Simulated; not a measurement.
# Ca2Ni2N2Si2Te2Zr2, PBE: a self-consistent calculation at fixed positions

Program: an electronic-structure code (development build), plane waves with its own PAW datasets. The cell is a stack of two films. It was generated, and needn't be a real material.

## Input

Lengths are in Å, energies in eV and positions fractional. Keys for the starting density, mixing and convergence are left out.

```yaml
crystal:
  lattice:
    - [3.685484, -0.00065, 0.00863]
    - [-0.00065, 3.684264, -0.01614]
    - [0.038611, -0.072208, 16.451323]
  atoms:
    - { symbol: Ca, position: [0.832621, 0.63672, 0.163378] }
    - { symbol: Ca, position: [0.761202, 0.578463, 0.355683] }
    - { symbol: Ni, position: [0.284474, 0.054752, 0.053382] }
    - { symbol: Ni, position: [0.30621, 0.141563, 0.267136] }
    - { symbol: "N", position: [0.803455, 0.072001, 0.060407] }
    - { symbol: "N", position: [0.329106, 0.615695, 0.260047] }
    - { symbol: Si, position: [0.107598, 0.7218, 0.706551] }
    - { symbol: Si, position: [0.535593, 0.211012, 0.718786] }
    - { symbol: Te, position: [0.138739, 0.228646, 0.51516] }
    - { symbol: Te, position: [0.576134, 0.710868, 0.908027] }
    - { symbol: Zr, position: [0.024352, 0.208983, 0.837815] }
    - { symbol: Zr, position: [0.561009, 0.781018, 0.59322] }
kpoints:
  mp_grid: { grid: [5, 5, 2], shift: [0.5, 0.5, 0.5] }
magnetization:
  spin_polarized: false
scf:
  occupations: { method: fermi_dirac }
  lower_state_search: "off"
hamiltonian:
  pseudopotentials: { kind: paw }
  xc: pbe
basis:
  ecutwfc: 420
```

## Result

- Free energy: -39685.7007 eV per cell, -3307.1417 eV per atom (its zero depends on the PAW datasets)
- Energy extrapolated to zero smearing: -39685.5975 eV per cell
- Valence electrons: 130
- k-points at the start of the run: 25
- Spin: not polarised

Electrons near each atom are the smooth valence density's integral over a sphere (radii in Å: Ca 1.40, Ni 1.38, N 1.02, Si 1.40, Te 1.40, Zr 1.40). The spheres may overlap, only waves up to 11 Å⁻¹ are summed, and the values aren't ionic charges.

| Atom | Electrons |
|---|---|
| Ca 1 | 8.62 |
| Ca 2 | 8.59 |
| Ni 3 | 18.01 |
| Ni 4 | 18.21 |
| N 5 | 4.77 |
| N 6 | 4.95 |
| Si 7 | 3.63 |
| Si 8 | 3.64 |
| Te 9 | 14.34 |
| Te 10 | 14.30 |
| Zr 11 | 10.24 |
| Zr 12 | 10.34 |

Long-wave Fourier components of the smooth valence density, as its integral over the cell times exp(-iG·r), in electrons:

| h k l | d, Å | Re | Im |
|---|---|---|---|
| 0 0 1 | 16.451 | 10.4 | -12.4 |
| 0 0 2 | 8.225 | 2.62 | -1.74 |
| 0 0 3 | 5.484 | -2.98 | 21.1 |
| 0 0 4 | 4.113 | 6.53 | -28.7 |
| 1 0 0 | 3.686 | -7.74 | -18.4 |
| 0 1 0 | 3.684 | 15.9 | -7.61 |
| 0 1 -1 | 3.602 | 19.9 | 8.28 |
| 1 0 1 | 3.600 | -18.0 | 2.20 |
| 1 0 -1 | 3.593 | 6.92 | -1.23 |
| 0 1 1 | 3.588 | 5.65 | 2.62 |
| 0 1 -2 | 3.373 | 9.65 | 13.1 |
| 1 0 2 | 3.369 | -5.78 | -0.46 |
| 1 0 -2 | 3.357 | 8.55 | 0.55 |
| 0 1 2 | 3.351 | 10.3 | -12.9 |

This state isn't known to be the ground state.
